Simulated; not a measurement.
# S3SeNa2Fe2, r2SCAN: a self-consistent calculation at fixed positions

Program: an electronic-structure code (development build), plane waves with its own PAW datasets. The cell is a crystal's, with a point defect. It was generated, and needn't be a real material.

## Input

Lengths are in Å, energies in eV and positions fractional. Keys for the starting density, mixing and convergence are left out.

```yaml
crystal:
  lattice:
    - [0.08462, -0.021954, 5.354759]
    - [6.395317, -0.000418, 0.097939]
    - [3.154987, 5.462349, -2.650425]
  atoms:
    - { symbol: S, position: [0.854592, 0.133254, 0.206598] }
    - { symbol: S, position: [0.597085, 0.896164, 0.738208] }
    - { symbol: S, position: [0.168171, 0.330946, 0.752205] }
    - { symbol: Se, position: [0.397141, 0.691111, 0.247152] }
    - { symbol: Na, position: [0.279948, 0.736338, 0.596042] }
    - { symbol: Na, position: [0.737112, 0.249469, 0.469462] }
    - { symbol: Fe, position: [0.994626, 4.5e-05, 0.000964] }
    - { symbol: Fe, position: [0.494587, 0.993074, 0.02201] }
kpoints:
  mp_grid: { grid: [4, 3, 4], shift: [0.5, 0.5, 0.0] }
magnetization:
  spin_polarized: false
scf:
  occupations: { method: fermi_dirac }
  lower_state_search: "off"
hamiltonian:
  pseudopotentials: { kind: paw }
  xc: r2scan
total_charge: 2
basis:
  ecutwfc: 500
```

## Result

- Free energy: -20153.8931 eV per cell, -2519.2366 eV per atom (its zero depends on the PAW datasets)
- Energy extrapolated to zero smearing: -20153.7310 eV per cell
- Valence electrons: 82
- k-points at the start of the run: 24
- Spin: not polarised

Electrons near each atom are the smooth valence density's integral over a sphere (radii in Å: S 1.32, Se 1.40, Na 1.40, Fe 1.40). The spheres may overlap, only waves up to 11 Å⁻¹ are summed, and the values aren't ionic charges.

| Atom | Electrons |
|---|---|
| S 1 | 5.11 |
| S 2 | 5.08 |
| S 3 | 5.12 |
| Se 4 | 15.09 |
| Na 5 | 8.58 |
| Na 6 | 8.41 |
| Fe 7 | 15.45 |
| Fe 8 | 15.91 |

Long-wave Fourier components of the smooth valence density, as its integral over the cell times exp(-iG·r), in electrons:

| h k l | d, Å | Re | Im |
|---|---|---|---|
| 0 1 1 | 5.515 | 34.1 | 1.99 |
| 0 1 0 | 5.515 | 27.2 | 8.92 |
| 0 0 1 | 5.451 | 15.2 | -8.11 |
| 1 0 -1 | 4.820 | 0.62 | -8.62 |
| 1 0 0 | 4.790 | -11.6 | -5.85 |
| 1 1 0 | 4.168 | 21.7 | -7.39 |
| 1 -1 -1 | 4.043 | 5.35 | -3.55 |
| 1 1 -1 | 3.321 | -5.88 | 13.8 |
| 1 1 1 | 3.301 | -16.4 | -15.0 |
| 1 -1 -2 | 3.257 | -9.54 | -25.3 |
| 1 -1 0 | 3.238 | -16.5 | 20.6 |
| 0 2 1 | 3.196 | 20.7 | 4.57 |
| 0 1 2 | 3.159 | 32.8 | -15.4 |
| 0 1 -1 | 3.159 | 19.5 | 0.15 |

This state isn't known to be the ground state.
